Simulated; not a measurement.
# Lu2V2O8, LDA: a self-consistent calculation at fixed positions

Program: an electronic-structure code (development build), plane waves with its own PAW datasets. The cell matches entry 9013524 of the Crystallography Open Database, at 1.027 times its volume per atom.

## Input

Lengths are in Å, energies in eV and positions fractional. Keys for the starting density, mixing and convergence are left out.

```yaml
crystal:
  lattice:
    - [-3.54984524, 3.54984524, 3.16397166]
    - [3.54984524, -3.54984524, 3.16397166]
    - [3.54984524, 3.54984524, -3.16397166]
  atoms:
    - { symbol: Lu, position: [0.875, 0.125, 0.75] }
    - { symbol: Lu, position: [0.125, 0.875, 0.25] }
    - { symbol: V, position: [0.625, 0.375, 0.25] }
    - { symbol: V, position: [0.375, 0.625, 0.75] }
    - { symbol: O, position: [0.6403, 0.2051, 0.4352] }
    - { symbol: O, position: [0.2051, 0.2699, 0.5648] }
    - { symbol: O, position: [0.2699, 0.2051, 0.0648] }
    - { symbol: O, position: [0.2051, 0.6403, 0.9352] }
    - { symbol: O, position: [0.3597, 0.7949, 0.5648] }
    - { symbol: O, position: [0.7949, 0.3597, 0.0648] }
    - { symbol: O, position: [0.7301, 0.7949, 0.9352] }
    - { symbol: O, position: [0.7949, 0.7301, 0.4352] }
kpoints:
  mp_grid: { grid: [4, 4, 4], shift: [0.5, 0.5, 0.5] }
magnetization:
  spin_polarized: false
scf:
  occupations: { method: fermi_dirac }
  lower_state_search: "off"
hamiltonian:
  pseudopotentials: { kind: paw }
  xc: lda
basis:
  ecutwfc: 420
```

## Result

- Free energy: -39164.7064 eV per cell, -3263.7255 eV per atom (its zero depends on the PAW datasets)
- Energy extrapolated to zero smearing: -39164.7064 eV per cell
- Valence electrons: 124
- k-points at the start of the run: 11
- Spin: not polarised

Electrons near each atom are the smooth valence density's integral over a sphere (radii in Å: Lu 1.40, V 1.40, O 0.95). The spheres may overlap, only waves up to 11 Å⁻¹ are summed, and the values aren't ionic charges.

| Atom | Electrons |
|---|---|
| Lu 1 | 22.86 |
| Lu 2 | 22.86 |
| V 3 | 15.04 |
| V 4 | 15.04 |
| O 5 | 5.71 |
| O 6 | 5.71 |
| O 7 | 5.71 |
| O 8 | 5.71 |
| O 9 | 5.71 |
| O 10 | 5.71 |
| O 11 | 5.71 |
| O 12 | 5.71 |

Long-wave Fourier components of the smooth valence density, as its integral over the cell times exp(-iG·r), in electrons:

| h k l | d, Å | Re | Im |
|---|---|---|---|
| 0 1 0 | 4.724 | 12.5 | 0.00 |
| 0 1 -1 | 4.724 | -12.5 | 0.00 |
| 1 0 0 | 4.724 | 12.5 | 0.00 |
| 1 0 -1 | 4.724 | 12.5 | 0.00 |
| 1 -1 1 | 3.550 | -61.6 | 0.00 |
| 1 -1 -1 | 3.550 | 61.6 | 0.00 |
| 0 1 1 | 2.838 | 2.56 | 0.00 |
| 0 1 -2 | 2.838 | -2.56 | 0.00 |
| 1 0 1 | 2.838 | -2.56 | 0.00 |
| 1 0 -2 | 2.838 | -2.56 | 0.00 |
| 1 -2 0 | 2.838 | -2.56 | 0.00 |
| 1 -2 1 | 2.838 | -2.56 | 0.00 |
| 2 -1 0 | 2.838 | -2.56 | 0.00 |
| 2 -1 -1 | 2.838 | 2.56 | 0.00 |

This state isn't known to be the ground state.
